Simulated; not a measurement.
# SrAs2Cu4, PBEsol: a self-consistent calculation at fixed positions

Program: an electronic-structure code (development build), plane waves with its own PAW datasets. The cell is disordered. It was generated, and needn't be a real material.

## Input

Lengths are in Å, energies in eV and positions fractional. Keys for the starting density, mixing and convergence are left out.

```yaml
crystal:
  lattice:
    - [4.948719, 0.247816, 0.041906]
    - [0.997355, 6.162632, -0.394193]
    - [-0.796069, -1.123962, 4.294903]
  atoms:
    - { symbol: Sr, position: [0.140723, 0.525622, 0.614344] }
    - { symbol: As, position: [0.54917, 0.107537, 0.504891] }
    - { symbol: As, position: [0.140851, 0.971903, 0.557608] }
    - { symbol: Cu, position: [0.537398, 0.638589, 0.25091] }
    - { symbol: Cu, position: [0.863775, 0.272543, 0.987914] }
    - { symbol: Cu, position: [0.742747, 0.875714, 0.002962] }
    - { symbol: Cu, position: [0.379308, 0.236557, 0.030487] }
kpoints:
  mp_grid: { grid: [4, 3, 4], shift: [0.0, 0.0, 0.0] }
magnetization:
  spin_polarized: false
scf:
  occupations: { method: tetrahedron }
  lower_state_search: "off"
hamiltonian:
  pseudopotentials: { kind: paw }
  xc: pbesol
basis:
  ecutwfc: 420
```

## Result

- Free energy: -39472.0854 eV per cell, -5638.8693 eV per atom (its zero depends on the PAW datasets)
- Valence electrons: 116
- k-points at the start of the run: 26
- Spin: not polarised

Electrons near each atom are the smooth valence density's integral over a sphere (radii in Å: Sr 1.40, As 1.40, Cu 1.40). The spheres may overlap, only waves up to 11 Å⁻¹ are summed, and the values aren't ionic charges.

| Atom | Electrons |
|---|---|
| Sr 1 | 8.16 |
| As 2 | 14.26 |
| As 3 | 14.12 |
| Cu 4 | 18.37 |
| Cu 5 | 18.58 |
| Cu 6 | 18.40 |
| Cu 7 | 18.82 |

Long-wave Fourier components of the smooth valence density, as its integral over the cell times exp(-iG·r), in electrons:

| h k l | d, Å | Re | Im |
|---|---|---|---|
| 0 1 0 | 5.822 | 15.8 | -13.8 |
| 1 0 0 | 4.811 | -18.0 | 10.6 |
| 0 0 1 | 4.221 | 20.9 | -9.87 |
| 0 1 -1 | 4.063 | -14.4 | -26.1 |
| 1 1 0 | 4.038 | -6.80 | 2.53 |
| 1 1 -1 | 3.524 | -0.71 | 5.69 |
| 1 -1 0 | 3.449 | 10.6 | 6.98 |
| 1 0 -1 | 3.382 | -6.68 | 2.02 |
| 0 1 1 | 3.006 | 4.58 | -4.80 |
| 1 0 1 | 2.999 | 5.91 | 43.3 |
| 0 2 0 | 2.911 | -14.6 | -5.64 |
| 0 2 -1 | 2.839 | -26.2 | 13.3 |
| 1 -1 1 | 2.805 | 20.3 | 1.52 |
| 1 2 -1 | 2.746 | -46.3 | 4.60 |

This state isn't known to be the ground state.
